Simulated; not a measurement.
# NiNC2S2, PBE: a self-consistent calculation at fixed positions

Program: an electronic-structure code (development build), plane waves with its own PAW datasets. The cell is a crystal's, with a point defect. It was generated, and needn't be a real material.

## Input

Lengths are in Å, energies in eV and positions fractional. Keys for the starting density, mixing and convergence are left out.

```yaml
crystal:
  lattice:
    - [-0.017906, 3.78656, -0.013783]
    - [5.403813, -1.919274, 0.005646]
    - [1.905311, 0.013209, -6.014126]
  atoms:
    - { symbol: Ni, position: [0.966568, 0.9876, 0.016486] }
    - { symbol: "N", position: [0.138222, 0.262139, 0.168546] }
    - { symbol: C, position: [0.762034, 0.527702, 0.789741] }
    - { symbol: C, position: [0.2587, 0.484167, 0.195338] }
    - { symbol: S, position: [0.633055, 0.233663, 0.762538] }
    - { symbol: S, position: [0.385469, 0.763425, 0.249387] }
kpoints:
  mp_grid: { grid: [5, 4, 3], shift: [0.5, 0.0, 0.0] }
magnetization:
  spin_polarized: false
scf:
  occupations: { method: fermi_dirac }
  lower_state_search: "off"
hamiltonian:
  pseudopotentials: { kind: paw }
  xc: pbe
basis:
  ecutwfc: 420
```

## Result

- Free energy: -8524.1593 eV per cell, -1420.6932 eV per atom (its zero depends on the PAW datasets)
- Energy extrapolated to zero smearing: -8524.0660 eV per cell
- Valence electrons: 43
- k-points at the start of the run: 31
- Spin: not polarised

Electrons near each atom are the smooth valence density's integral over a sphere (radii in Å: Ni 1.38, N 1.02, C 1.06, S 1.32). The spheres may overlap, only waves up to 11 Å⁻¹ are summed, and the values aren't ionic charges.

| Atom | Electrons |
|---|---|
| Ni 1 | 17.39 |
| N 2 | 5.11 |
| C 3 | 3.49 |
| C 4 | 4.53 |
| S 5 | 5.57 |
| S 6 | 5.64 |

Long-wave Fourier components of the smooth valence density, as its integral over the cell times exp(-iG·r), in electrons:

| h k l | d, Å | Re | Im |
|---|---|---|---|
| 0 0 1 | 6.014 | 21.1 | -5.59 |
| 0 1 0 | 5.142 | 10.1 | -2.78 |
| 0 1 1 | 4.667 | 17.6 | -2.57 |
| 1 -1 0 | 3.566 | 12.9 | 4.86 |
| 1 0 0 | 3.540 | 12.1 | 0.49 |
| 0 1 -1 | 3.430 | 10.3 | 0.39 |
| 1 0 1 | 3.211 | 3.98 | -1.31 |
| 1 -1 -1 | 3.208 | 4.45 | 7.09 |
| 0 1 2 | 3.024 | 14.1 | 0.27 |
| 0 0 2 | 3.007 | 2.85 | -5.65 |
| 1 -1 1 | 2.944 | 23.8 | -0.74 |
| 1 0 -1 | 2.913 | 23.2 | 4.24 |
| 0 2 1 | 2.674 | 14.4 | 3.35 |
| 0 2 0 | 2.571 | 9.07 | 2.06 |

This state isn't known to be the ground state.
